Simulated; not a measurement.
# Se2O3, r2SCAN: a self-consistent calculation at fixed positions

Program: an electronic-structure code (development build), plane waves with its own PAW datasets. The system is an isolated atom, molecule or cluster in a periodic box.

## Input

Lengths are in Å, energies in eV and positions fractional. Keys for the starting density, mixing and convergence are left out.

```yaml
crystal:
  lattice:
    - [11.608411, 0.0, 0.0]
    - [0.0, 13.463048, 0.0]
    - [0.0, 0.0, 12.426599]
  atoms:
    - { symbol: Se, position: [0.593452435, 0.449435884, 0.58756279] }
    - { symbol: O, position: [0.524358349, 0.350542563, 0.6202202] }
    - { symbol: O, position: [0.487486533, 0.497791993, 0.504176719] }
    - { symbol: Se, position: [0.460863968, 0.559572572, 0.3797798] }
    - { symbol: O, position: [0.406547565, 0.649457437, 0.422923295] }
kpoints:
  mp_grid: { grid: [1, 1, 1], shift: [0.0, 0.0, 0.0] }
magnetization:
  spin_polarized: false
scf:
  occupations: { method: cold, width: 0.0738 }
  lower_state_search: "off"
hamiltonian:
  pseudopotentials: { kind: paw }
  xc: r2scan
basis:
  ecutwfc: 500
```

## Result

- Free energy: -12653.3641 eV per cell, -2530.6728 eV per atom (its zero depends on the PAW datasets)
- Energy extrapolated to zero smearing: -12653.3647 eV per cell
- Valence electrons: 50
- k-points at the start of the run: 1
- Spin: not polarised

Electrons near each atom are the smooth valence density's integral over a sphere (radii in Å: Se 1.40, O 0.95). The spheres may overlap, only waves up to 11 Å⁻¹ are summed, and the values aren't ionic charges.

| Atom | Electrons |
|---|---|
| Se 1 | 16.25 |
| O 2 | 5.73 |
| O 3 | 5.84 |
| Se 4 | 16.84 |
| O 5 | 6.01 |

Long-wave Fourier components of the smooth valence density, as its integral over the cell times exp(-iG·r), in electrons:

| h k l | d, Å | Re | Im |
|---|---|---|---|
| 0 1 0 | 13.463 | -42.0 | 0.68 |
| 0 0 1 | 12.427 | -40.0 | -0.93 |
| 1 0 0 | 11.608 | -44.5 | 1.80 |
| 0 1 1 | 9.131 | 45.6 | 0.50 |
| 0 1 -1 | 9.131 | 22.0 | -1.80 |
| 1 1 0 | 8.792 | 44.7 | -3.10 |
| 1 -1 0 | 8.792 | 30.1 | -2.06 |
| 1 0 1 | 8.483 | 26.7 | -0.17 |
| 1 0 -1 | 8.483 | 44.3 | -3.08 |
| 1 1 1 | 7.177 | -39.1 | 0.77 |
| 1 1 -1 | 7.177 | -32.8 | 4.94 |
| 1 -1 1 | 7.177 | -6.18 | 0.33 |
| 1 -1 -1 | 7.177 | -42.1 | 3.34 |
| 0 2 0 | 6.731 | 24.1 | -1.03 |

This state isn't known to be the ground state.
